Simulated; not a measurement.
# SrS, r2SCAN: a self-consistent calculation at fixed positions

Program: an electronic-structure code (development build), plane waves with its own PAW datasets. The cell matches entry 9008728 of the Crystallography Open Database, at 1.028 times its volume per atom.

## Input

Lengths are in Å, energies in eV and positions fractional. Keys for the starting density, mixing and convergence are left out.

```yaml
crystal:
  lattice:
    - [0.0, 3.03752271, 3.03752271]
    - [3.03752271, 0.0, 3.03752271]
    - [3.03752271, 3.03752271, 0.0]
  atoms:
    - { symbol: Sr, position: [0.0, 0.0, 0.0] }
    - { symbol: S, position: [0.5, 0.5, 0.5] }
kpoints:
  mp_grid: { grid: [5, 5, 5], shift: [0.0, 0.0, 0.0] }
magnetization:
  spin_polarized: false
scf:
  occupations: { method: fermi_dirac, width: 0.0277 }
  lower_state_search: "off"
hamiltonian:
  pseudopotentials: { kind: paw }
  xc: r2scan
basis:
  ecutwfc: 500
```

## Result

- Free energy: -4465.8627 eV per cell, -2232.9314 eV per atom (its zero depends on the PAW datasets)
- Energy extrapolated to zero smearing: -4465.8627 eV per cell
- Valence electrons: 16
- k-points at the start of the run: 10
- Spin: not polarised

Electrons near each atom are the smooth valence density's integral over a sphere (radii in Å: Sr 1.40, S 1.32). The spheres may overlap, only waves up to 11 Å⁻¹ are summed, and the values aren't ionic charges.

| Atom | Electrons |
|---|---|
| Sr 1 | 8.01 |
| S 2 | 5.38 |

Long-wave Fourier components of the smooth valence density, as its integral over the cell times exp(-iG·r), in electrons:

| h k l | d, Å | Re | Im |
|---|---|---|---|
| 0 0 1 | 3.507 | 2.02 | 0.00 |
| 0 1 0 | 3.507 | 2.02 | 0.00 |
| 1 0 0 | 3.507 | 2.02 | 0.00 |
| 1 1 1 | 3.507 | 2.02 | 0.00 |
| 0 1 1 | 3.038 | 7.49 | 0.00 |
| 1 0 1 | 3.038 | 7.49 | 0.00 |
| 1 1 0 | 3.038 | 7.49 | 0.00 |
| 0 1 -1 | 2.148 | 3.77 | 0.00 |
| 1 0 -1 | 2.148 | 3.77 | 0.00 |
| 1 1 2 | 2.148 | 3.77 | 0.00 |
| 1 -1 0 | 2.148 | 3.77 | 0.00 |
| 1 2 1 | 2.148 | 3.77 | 0.00 |
| 2 1 1 | 2.148 | 3.77 | 0.00 |
| 0 1 2 | 1.832 | 1.43 | 0.00 |

This state isn't known to be the ground state.
